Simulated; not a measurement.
# Zn2In4S8, a composed functional: a self-consistent calculation at fixed positions

Program: an electronic-structure code (development build), plane waves with its own PAW datasets. The cell is a known structure type with other elements put in, then strained and with its atoms displaced. It was generated, and needn't be a real material.

## Input

Lengths are in Å, energies in eV and positions fractional. Keys for the starting density, mixing and convergence are left out.

```yaml
crystal:
  lattice:
    - [0.063992, 5.381172, 5.507849]
    - [5.512996, 0.00745, 5.564391]
    - [5.469094, 5.393812, 0.051352]
  atoms:
    - { symbol: Zn, position: [0.995933, 0.005842, 0.00449] }
    - { symbol: Zn, position: [0.253334, 0.245307, 0.254664] }
    - { symbol: In, position: [0.619359, 0.629148, 0.643757] }
    - { symbol: In, position: [0.115976, 0.64384, 0.634607] }
    - { symbol: In, position: [0.634744, 0.646562, 0.10839] }
    - { symbol: In, position: [0.618704, 0.116612, 0.617692] }
    - { symbol: S, position: [0.381053, 0.37275, 0.41721] }
    - { symbol: S, position: [0.407045, 0.880122, 0.856024] }
    - { symbol: S, position: [0.37733, 0.388528, 0.859358] }
    - { symbol: S, position: [0.855558, 0.42707, 0.857032] }
    - { symbol: S, position: [0.844939, 0.387137, 0.376879] }
    - { symbol: S, position: [0.858576, 0.892372, 0.854929] }
    - { symbol: S, position: [0.366651, 0.874355, 0.377837] }
    - { symbol: S, position: [0.862591, 0.850725, 0.408218] }
kpoints:
  mp_grid: { grid: [3, 3, 3], shift: [0.0, 0.0, 0.0] }
magnetization:
  spin_polarized: false
scf:
  occupations: { method: fermi_dirac }
  lower_state_search: "off"
hamiltonian:
  pseudopotentials: { kind: paw }
  xc: { exchange: r2scan, correlation: pbe }
basis:
  ecutwfc: 500
```

## Result

- Free energy: -36354.3417 eV per cell, -2596.7387 eV per atom (its zero depends on the PAW datasets)
- Energy extrapolated to zero smearing: -36354.3416 eV per cell
- Valence electrons: 124
- k-points at the start of the run: 14
- Spin: not polarised

Electrons near each atom are the smooth valence density's integral over a sphere (radii in Å: Zn 1.40, In 1.40, S 1.32). The spheres may overlap, only waves up to 11 Å⁻¹ are summed, and the values aren't ionic charges.

| Atom | Electrons |
|---|---|
| Zn 1 | 10.83 |
| Zn 2 | 11.00 |
| In 3 | 11.37 |
| In 4 | 11.34 |
| In 5 | 11.31 |
| In 6 | 11.46 |
| S 7 | 5.39 |
| S 8 | 5.45 |
| S 9 | 5.35 |
| S 10 | 5.43 |
| S 11 | 5.33 |
| S 12 | 5.41 |
| S 13 | 5.36 |
| S 14 | 5.41 |

Long-wave Fourier components of the smooth valence density, as its integral over the cell times exp(-iG·r), in electrons:

| h k l | d, Å | Re | Im |
|---|---|---|---|
| 1 1 1 | 6.340 | -7.15 | -7.89 |
| 0 1 0 | 6.328 | -3.57 | 8.81 |
| 0 0 1 | 6.262 | -6.72 | 9.84 |
| 1 0 0 | 6.243 | -7.31 | 7.86 |
| 1 1 0 | 5.510 | -4.08 | 0.06 |
| 0 1 1 | 5.458 | -4.35 | -0.52 |
| 1 0 1 | 5.384 | -1.09 | 0.20 |
| 1 2 1 | 3.916 | 18.8 | -3.10 |
| 0 1 -1 | 3.853 | 19.2 | 3.11 |
| 2 1 1 | 3.849 | 19.0 | 2.18 |
| 1 1 2 | 3.840 | 19.3 | 2.74 |
| 1 0 -1 | 3.840 | 19.0 | 3.18 |
| 1 -1 0 | 3.826 | 19.1 | -1.71 |
| 2 2 1 | 3.331 | 19.6 | -17.5 |

This state isn't known to be the ground state.
